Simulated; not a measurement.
# Ni2NdSi2, RPBE: a self-consistent calculation at fixed positions

Program: an electronic-structure code (development build), plane waves with its own PAW datasets. The cell is a known structure type with other elements put in, at an estimated volume. It was generated, and needn't be a real material.

## Input

Lengths are in Å, energies in eV and positions fractional. Keys for the starting density, mixing and convergence are left out.

```yaml
crystal:
  lattice:
    - [0.0, 4.078085, 0.0]
    - [4.078085, 0.0, 0.0]
    - [2.039043, 2.039043, -4.798518]
  atoms:
    - { symbol: Ni, position: [0.75, 0.25, 0.5] }
    - { symbol: Ni, position: [0.25, 0.75, 0.5] }
    - { symbol: Nd, position: [0.0, 0.0, 0.0] }
    - { symbol: Si, position: [0.375, 0.375, 0.25] }
    - { symbol: Si, position: [0.625, 0.625, 0.75] }
kpoints:
  mp_grid: { grid: [5, 5, 4], shift: [0.5, 0.5, 0.0] }
magnetization:
  spin_polarized: false
scf:
  occupations: { method: gaussian, width: 0.013 }
  lower_state_search: "off"
hamiltonian:
  pseudopotentials: { kind: paw }
  xc: rpbe
basis:
  ecutwfc: 420
```

## Result

- Free energy: -20310.4484 eV per cell, -4062.0897 eV per atom (its zero depends on the PAW datasets)
- Energy extrapolated to zero smearing: -20310.4474 eV per cell
- Valence electrons: 58
- k-points at the start of the run: 33
- Spin: not polarised

Electrons near each atom are the smooth valence density's integral over a sphere (radii in Å: Ni 1.38, Nd 1.40, Si 1.40). The spheres may overlap, only waves up to 11 Å⁻¹ are summed, and the values aren't ionic charges.

| Atom | Electrons |
|---|---|
| Ni 1 | 17.82 |
| Ni 2 | 17.82 |
| Nd 3 | 11.57 |
| Si 4 | 3.60 |
| Si 5 | 3.60 |

Long-wave Fourier components of the smooth valence density, as its integral over the cell times exp(-iG·r), in electrons:

| h k l | d, Å | Re | Im |
|---|---|---|---|
| 0 0 1 | 4.798 | -21.9 | 0.00 |
| 0 1 0 | 3.753 | 5.79 | 0.00 |
| 0 1 1 | 3.753 | 5.79 | 0.00 |
| 1 0 0 | 3.753 | 5.79 | 0.00 |
| 1 0 1 | 3.753 | 5.79 | 0.00 |
| 1 1 1 | 2.884 | -18.7 | 0.00 |
| 1 -1 0 | 2.884 | -18.7 | 0.00 |
| 0 1 2 | 2.517 | 5.78 | 0.00 |
| 0 1 -1 | 2.517 | 5.78 | 0.00 |
| 1 0 2 | 2.517 | 5.78 | 0.00 |
| 1 0 -1 | 2.517 | 5.78 | 0.00 |
| 1 1 0 | 2.472 | 29.3 | 0.00 |
| 1 1 2 | 2.472 | 29.3 | 0.00 |
| 1 -1 1 | 2.472 | 29.3 | 0.00 |

This state isn't known to be the ground state.
